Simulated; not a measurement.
# NdMn2Si2, a composed functional: a self-consistent calculation at fixed positions

Program: an electronic-structure code (development build), plane waves with its own PAW datasets. The cell is disordered. It was generated, and needn't be a real material.

## Input

Lengths are in Å, energies in eV and positions fractional. Keys for the starting density, mixing and convergence are left out.

```yaml
crystal:
  lattice:
    - [4.74154, 0.293857, 0.173711]
    - [-1.195295, 4.489713, 0.010512]
    - [-0.220484, -0.708969, 4.39128]
  atoms:
    - { symbol: Nd, position: [0.62206, 0.783933, 0.865991] }
    - { symbol: Mn, position: [0.112596, 0.848494, 0.326654] }
    - { symbol: Mn, position: [0.477803, 0.344336, 0.301094] }
    - { symbol: Si, position: [0.928813, 0.364094, 0.041508] }
    - { symbol: Si, position: [0.28299, 0.203961, 0.777074] }
kpoints:
  mp_grid: { grid: [4, 4, 4], shift: [0.0, 0.5, 0.5] }
magnetization:
  spin_polarized: false
scf:
  occupations: { method: cold, width: 0.0344 }
  lower_state_search: "off"
hamiltonian:
  pseudopotentials: { kind: paw }
  xc: { exchange: { rpbe: 0.66, rpw86: 0.34 }, correlation: lda }
basis:
  ecutwfc: 420
```

## Result

- Free energy: -16608.5404 eV per cell, -3321.7081 eV per atom (its zero depends on the PAW datasets)
- Energy extrapolated to zero smearing: -16608.5414 eV per cell
- Valence electrons: 52
- k-points at the start of the run: 32
- Spin: not polarised

Electrons near each atom are the smooth valence density's integral over a sphere (radii in Å: Nd 1.40, Mn 1.40, Si 1.40). The spheres may overlap, only waves up to 11 Å⁻¹ are summed, and the values aren't ionic charges.

| Atom | Electrons |
|---|---|
| Nd 1 | 11.70 |
| Mn 2 | 14.38 |
| Mn 3 | 14.56 |
| Si 4 | 3.60 |
| Si 5 | 3.69 |

Long-wave Fourier components of the smooth valence density, as its integral over the cell times exp(-iG·r), in electrons:

| h k l | d, Å | Re | Im |
|---|---|---|---|
| 1 0 0 | 4.654 | -8.39 | -4.53 |
| 0 1 0 | 4.506 | 1.42 | 5.22 |
| 0 0 1 | 4.404 | -0.80 | -14.2 |
| 1 -1 0 | 3.624 | 10.9 | -13.4 |
| 0 1 -1 | 3.409 | 4.22 | 0.23 |
| 1 0 -1 | 3.286 | 7.24 | 9.19 |
| 1 0 1 | 3.119 | -12.4 | 5.91 |
| 1 1 0 | 2.953 | 7.87 | 7.12 |
| 0 1 1 | 2.942 | -5.20 | 3.71 |
| 1 -1 1 | 2.911 | -20.0 | 8.93 |
| 1 -1 -1 | 2.698 | 18.4 | 12.4 |
| 1 1 -1 | 2.614 | -21.2 | 9.70 |
| 2 0 0 | 2.327 | 9.73 | -10.0 |
| 1 1 1 | 2.318 | 3.36 | -19.2 |

This state isn't known to be the ground state.
